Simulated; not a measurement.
# F6AsK, LDA: a self-consistent calculation at fixed positions

Program: an electronic-structure code (development build), plane waves with its own PAW datasets. The cell is disordered. It was generated, and needn't be a real material.

## Input

Lengths are in Å, energies in eV and positions fractional. Keys for the starting density, mixing and convergence are left out.

```yaml
crystal:
  lattice:
    - [5.058289, 0.433714, -0.334646]
    - [-0.883236, 4.96777, -0.791285]
    - [-0.33757, -0.293791, 5.069871]
  atoms:
    - { symbol: F, position: [0.256675, 0.620886, 0.910401] }
    - { symbol: F, position: [0.125144, 0.424081, 0.551559] }
    - { symbol: F, position: [0.254307, 0.305861, 0.069514] }
    - { symbol: F, position: [0.93464, 0.063625, 0.139856] }
    - { symbol: F, position: [0.913946, 0.7686, 0.831979] }
    - { symbol: F, position: [0.954134, 0.235956, 0.783243] }
    - { symbol: As, position: [0.857176, 0.524712, 0.175687] }
    - { symbol: K, position: [0.434415, 0.948736, 0.472306] }
kpoints:
  mp_grid: { grid: [4, 4, 4], shift: [0.0, 0.5, 0.0] }
magnetization:
  spin_polarized: false
scf:
  occupations: { method: fermi_dirac }
  lower_state_search: "off"
hamiltonian:
  pseudopotentials: { kind: paw }
  xc: lda
basis:
  ecutwfc: 420
```

## Result

- Free energy: -11019.2608 eV per cell, -1377.4076 eV per atom (its zero depends on the PAW datasets)
- Energy extrapolated to zero smearing: -11019.1029 eV per cell
- Valence electrons: 66
- k-points at the start of the run: 32
- Spin: not polarised

Electrons near each atom are the smooth valence density's integral over a sphere (radii in Å: F 0.96, As 1.40, K 1.40). The spheres may overlap, only waves up to 11 Å⁻¹ are summed, and the values aren't ionic charges.

| Atom | Electrons |
|---|---|
| F 1 | 6.48 |
| F 2 | 6.49 |
| F 3 | 6.48 |
| F 4 | 6.50 |
| F 5 | 6.50 |
| F 6 | 6.51 |
| As 7 | 13.11 |
| K 8 | 7.77 |

Long-wave Fourier components of the smooth valence density, as its integral over the cell times exp(-iG·r), in electrons:

| h k l | d, Å | Re | Im |
|---|---|---|---|
| 1 0 0 | 5.010 | 23.0 | -2.84 |
| 0 1 0 | 4.975 | -10.8 | -2.99 |
| 0 0 1 | 4.927 | 12.5 | -2.46 |
| 0 1 -1 | 3.945 | -4.12 | -2.45 |
| 1 0 -1 | 3.823 | 4.60 | 1.36 |
| 1 -1 0 | 3.740 | -4.86 | 7.41 |
| 1 1 0 | 3.352 | -12.9 | -2.98 |
| 1 0 1 | 3.268 | 16.5 | 4.71 |
| 0 1 1 | 3.179 | -9.03 | 2.51 |
| 1 1 -1 | 3.158 | 14.7 | -0.36 |
| 1 -1 1 | 3.043 | 0.59 | -2.28 |
| 1 -1 -1 | 2.919 | 18.5 | -1.38 |
| 2 0 0 | 2.505 | 0.78 | 17.9 |
| 1 1 1 | 2.499 | -0.68 | 9.19 |

This state isn't known to be the ground state.
